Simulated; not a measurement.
# Zn2Tb2, r2SCAN: a self-consistent calculation at fixed positions

Program: an electronic-structure code (development build), plane waves with its own PAW datasets. The cell is a slab in vacuum. It was generated, and needn't be a real material.

## Input

Lengths are in Å, energies in eV and positions fractional. Keys for the starting density, mixing and convergence are left out.

```yaml
crystal:
  lattice:
    - [3.60565, 0.0, 0.0]
    - [-0.041451, 3.566556, 0.0]
    - [0.0, 0.0, 17.737325]
  atoms:
    - { symbol: Zn, position: [0.496331, 0.502332, 0.062934] }
    - { symbol: Zn, position: [0.580946, 0.557473, 0.25553] }
    - { symbol: Tb, position: [0.994853, 0.024583, 0.159804] }
    - { symbol: Tb, position: [0.020195, 0.03325, 0.35426] }
kpoints:
  mp_grid: { grid: [5, 5, 1], shift: [0.5, 0.5, 0.0] }
magnetization:
  spin_polarized: false
scf:
  occupations: { method: fermi_dirac, width: 0.022 }
  lower_state_search: standard
hamiltonian:
  pseudopotentials: { kind: paw }
  xc: r2scan
basis:
  ecutwfc: 500
```

## Result

- Free energy: -26553.2153 eV per cell, -6638.3038 eV per atom (its zero depends on the PAW datasets)
- Energy extrapolated to zero smearing: -26553.2037 eV per cell
- Valence electrons: 62
- k-points at the start of the run: 13
- Spin: not polarised

Electrons near each atom are the smooth valence density's integral over a sphere (radii in Å: Zn 1.40, Tb 1.40). The spheres may overlap, only waves up to 11 Å⁻¹ are summed, and the values aren't ionic charges.

| Atom | Electrons |
|---|---|
| Zn 1 | 11.01 |
| Zn 2 | 11.34 |
| Tb 3 | 16.84 |
| Tb 4 | 16.77 |

Long-wave Fourier components of the smooth valence density, as its integral over the cell times exp(-iG·r), in electrons:

| h k l | d, Å | Re | Im |
|---|---|---|---|
| 0 0 1 | 17.737 | 9.22 | -46.9 |
| 0 0 2 | 8.869 | -15.5 | -6.28 |
| 0 0 3 | 5.912 | 4.13 | -7.42 |
| 0 0 4 | 4.434 | -12.2 | -7.63 |
| 1 0 0 | 3.605 | 8.61 | 3.15 |
| 0 1 0 | 3.567 | 7.64 | -1.26 |
| 0 0 5 | 3.547 | 0.32 | 7.85 |
| 1 0 1 | 3.533 | -5.38 | -8.58 |
| 1 0 -1 | 3.533 | -12.4 | 10.3 |
| 0 1 1 | 3.497 | -9.24 | -7.99 |
| 0 1 -1 | 3.497 | -8.30 | 9.06 |
| 1 0 2 | 3.340 | -5.53 | 2.12 |
| 1 0 -2 | 3.340 | -8.38 | -10.7 |
| 0 1 2 | 3.309 | -5.63 | 4.70 |

This state isn't known to be the ground state.
